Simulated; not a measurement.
# K2Ba, PBE with spin-orbit coupling: a self-consistent calculation at fixed positions

Program: an electronic-structure code (development build), plane waves with its own PAW datasets. The cell is a known structure type with other elements put in, at an estimated volume. It was generated, and needn't be a real material.

## Input

Lengths are in Å, energies in eV and positions fractional. Keys for the starting density, mixing and convergence are left out.

```yaml
crystal:
  lattice:
    - [0.0, 4.165318, 4.165318]
    - [4.165318, 0.0, 4.165318]
    - [4.165318, 4.165318, 0.0]
  atoms:
    - { symbol: K, position: [0.25, 0.25, 0.25] }
    - { symbol: K, position: [0.75, 0.75, 0.75] }
    - { symbol: Ba, position: [0.0, 0.0, 0.0] }
kpoints:
  mp_grid: { grid: [4, 4, 4], shift: [0.0, 0.0, 0.0] }
magnetization:
  noncollinear: true
  spin_orbit: true
scf:
  occupations: { method: methfessel_paxton, width: 0.0179 }
hamiltonian:
  pseudopotentials: { kind: paw_fr }
  xc: pbe
basis:
  ecutwfc: 420
```

## Result

- Free energy: -9027.4369 eV per cell, -3009.1456 eV per atom (its zero depends on the PAW datasets)
- Energy extrapolated to zero smearing: -9027.4367 eV per cell
- Valence electrons: 28
- k-points at the start of the run: 8
- Spin: spinor wavefunctions, with every site's spin moment under 0.01 μB

Electrons near each atom are the smooth valence density's integral over a sphere (radii in Å: K 1.40, Ba 1.40). The spheres may overlap, only waves up to 11 Å⁻¹ are summed, and the values aren't ionic charges.

| Atom | Electrons |
|---|---|
| K 1 | 7.89 |
| K 2 | 7.89 |
| Ba 3 | 7.41 |

Long-wave Fourier components of the smooth valence density, as its integral over the cell times exp(-iG·r), in electrons:

| h k l | d, Å | Re | Im |
|---|---|---|---|
| 0 0 1 | 4.810 | 6.00 | 0.00 |
| 0 1 0 | 4.810 | 6.00 | 0.00 |
| 1 0 0 | 4.810 | 6.00 | 0.00 |
| 1 1 1 | 4.810 | 6.00 | 0.00 |
| 0 1 1 | 4.165 | -7.20 | 0.00 |
| 1 0 1 | 4.165 | -7.20 | 0.00 |
| 1 1 0 | 4.165 | -7.20 | 0.00 |
| 0 1 -1 | 2.945 | 13.2 | 0.00 |
| 1 0 -1 | 2.945 | 13.2 | 0.00 |
| 1 1 2 | 2.945 | 13.2 | 0.00 |
| 1 2 1 | 2.945 | 13.2 | 0.00 |
| 1 -1 0 | 2.945 | 13.2 | 0.00 |
| 2 1 1 | 2.945 | 13.2 | 0.00 |
| 0 1 2 | 2.512 | 2.32 | 0.00 |

A later search on this cell and these settings reached a state 9.5 meV per atom lower, so the state above isn't the ground state.
